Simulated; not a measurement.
# RbYbS2, r2SCAN: a self-consistent calculation at fixed positions

Program: an electronic-structure code (development build), plane waves with its own PAW datasets. The cell is a known structure type with other elements put in, then strained and with its atoms displaced. It was generated, and needn't be a real material.

## Input

Lengths are in Å, energies in eV and positions fractional. Keys for the starting density, mixing and convergence are left out.

```yaml
crystal:
  lattice:
    - [1.903256, 3.335473, 0.100868]
    - [-1.985828, 3.383146, 0.159032]
    - [-0.087168, -1.943653, 7.563942]
  atoms:
    - { symbol: Rb, position: [0.04598, 0.962226, 0.037217] }
    - { symbol: Yb, position: [0.509654, 0.4872, 0.474654] }
    - { symbol: S, position: [0.20056, 0.211637, 0.671624] }
    - { symbol: S, position: [0.797719, 0.799931, 0.327328] }
kpoints:
  mp_grid: { grid: [5, 5, 3], shift: [0.5, 0.0, 0.5] }
magnetization:
  spin_polarized: false
scf:
  occupations: { method: fermi_dirac, width: 0.0247 }
  lower_state_search: standard
hamiltonian:
  pseudopotentials: { kind: paw }
  xc: r2scan
basis:
  ecutwfc: 500
```

## Result

- Free energy: -18901.8467 eV per cell, -4725.4617 eV per atom (its zero depends on the PAW datasets)
- Energy extrapolated to zero smearing: -18901.8420 eV per cell
- Valence electrons: 45
- k-points at the start of the run: 38
- Spin: not polarised

Electrons near each atom are the smooth valence density's integral over a sphere (radii in Å: Rb 1.40, Yb 1.40, S 1.32). The spheres may overlap, only waves up to 11 Å⁻¹ are summed, and the values aren't ionic charges.

| Atom | Electrons |
|---|---|
| Rb 1 | 7.51 |
| Yb 2 | 22.23 |
| S 3 | 5.36 |
| S 4 | 5.62 |

Long-wave Fourier components of the smooth valence density, as the integral over the cell of the density times exp(-iG·r), in electrons:

| h k l | d, Å | Re | Im |
|---|---|---|---|
| 0 0 1 | 7.631 | -19.6 | -5.27 |
| 0 0 2 | 3.816 | 18.0 | 3.39 |
| 0 1 0 | 3.391 | -10.9 | -0.28 |
| 1 0 0 | 3.301 | -10.8 | -0.23 |
| 1 1 0 | 3.285 | 16.7 | 0.28 |
| 1 1 -1 | 3.280 | -13.0 | 3.19 |
| 0 1 -1 | 3.201 | 15.1 | 0.95 |
| 1 0 -1 | 3.186 | 15.2 | -3.98 |
| 0 1 1 | 3.006 | 24.1 | 3.77 |
| 1 0 1 | 2.895 | 23.0 | -0.40 |
| 1 1 1 | 2.809 | -7.67 | -3.95 |
| 1 1 -2 | 2.800 | 22.9 | -3.29 |
| 1 0 -2 | 2.675 | -8.01 | 6.23 |
| 0 1 -2 | 2.648 | -9.35 | 5.65 |

This state isn't known to be the ground state.
